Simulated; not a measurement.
# Na2TeC2F6AuN2, PBE: a self-consistent calculation at fixed positions

Program: an electronic-structure code (development build), plane waves with its own PAW datasets. The cell is a stack of two films. It was generated, and needn't be a real material.

## Input

Lengths are in Å, energies in eV and positions fractional. Keys for the starting density, mixing and convergence are left out.

```yaml
crystal:
  lattice:
    - [5.087259, -0.074471, 0.038747]
    - [-1.273119, -4.861538, 0.054266]
    - [0.075226, -0.13082, 10.093348]
  atoms:
    - { symbol: Na, position: [0.04436, 0.439866, 0.262752] }
    - { symbol: Na, position: [0.806325, 0.680588, 0.05688] }
    - { symbol: Te, position: [0.682095, 0.796271, 0.357822] }
    - { symbol: C, position: [0.366854, 0.110397, 0.107857] }
    - { symbol: C, position: [0.47448, 0.970808, 0.20575] }
    - { symbol: F, position: [0.779292, 0.099943, 0.84654] }
    - { symbol: F, position: [0.43827, 0.622437, 0.770255] }
    - { symbol: F, position: [0.37745, 0.460333, 0.460086] }
    - { symbol: F, position: [0.954247, 0.489409, 0.654943] }
    - { symbol: Au, position: [0.10767, 0.366991, 0.811874] }
    - { symbol: "N", position: [0.710669, 0.889607, 0.578544] }
    - { symbol: "N", position: [0.597744, 0.053961, 0.5333] }
    - { symbol: F, position: [0.010366, 0.638929, 0.920436] }
    - { symbol: F, position: [0.227937, 0.088008, 0.692785] }
kpoints:
  mp_grid: { grid: [4, 4, 2], shift: [0.0, 0.5, 0.5] }
magnetization:
  spin_polarized: false
scf:
  occupations: { method: fermi_dirac, width: 0.0866 }
  lower_state_search: "off"
hamiltonian:
  pseudopotentials: { kind: paw }
  xc: pbe
basis:
  ecutwfc: 420
```

## Result

- Free energy: -29206.8918 eV per cell, -2086.2066 eV per atom (its zero depends on the PAW datasets)
- Energy extrapolated to zero smearing: -29206.7971 eV per cell
- Valence electrons: 113
- k-points at the start of the run: 16
- Spin: not polarised

Electrons near each atom are the smooth valence density's integral over a sphere (radii in Å: Na 1.40, Te 1.40, C 1.06, F 0.96, Au 1.40, N 1.02). The spheres may overlap, only waves up to 11 Å⁻¹ are summed, and the values aren't ionic charges.

| Atom | Electrons |
|---|---|
| Na 1 | 8.17 |
| Na 2 | 8.86 |
| Te 3 | 14.06 |
| C 4 | 3.67 |
| C 5 | 3.91 |
| F 6 | 6.68 |
| F 7 | 6.67 |
| F 8 | 6.58 |
| F 9 | 6.65 |
| Au 10 | 18.38 |
| N 11 | 5.22 |
| N 12 | 5.21 |
| F 13 | 6.77 |
| F 14 | 6.58 |

Long-wave Fourier components of the smooth valence density, as its integral over the cell times exp(-iG·r), in electrons:

| h k l | d, Å | Re | Im |
|---|---|---|---|
| 0 0 1 | 10.090 | -2.23 | 17.0 |
| 0 0 2 | 5.045 | -18.1 | 15.2 |
| 1 0 0 | 4.939 | 10.9 | 4.85 |
| 0 1 0 | 4.878 | -14.9 | 4.74 |
| 1 0 1 | 4.474 | 30.9 | 11.8 |
| 0 1 1 | 4.437 | 10.8 | -8.19 |
| 1 0 -1 | 4.400 | 3.01 | -17.4 |
| 0 1 -1 | 4.348 | -21.6 | 5.46 |
| 1 -1 0 | 3.980 | 1.04 | 25.6 |
| 1 -1 -1 | 3.708 | 2.25 | -6.30 |
| 1 -1 1 | 3.697 | -16.1 | -15.8 |
| 1 0 2 | 3.567 | -13.0 | 18.5 |
| 0 1 2 | 3.553 | 4.60 | 2.62 |
| 1 0 -2 | 3.493 | -8.04 | 10.0 |

This state isn't known to be the ground state.
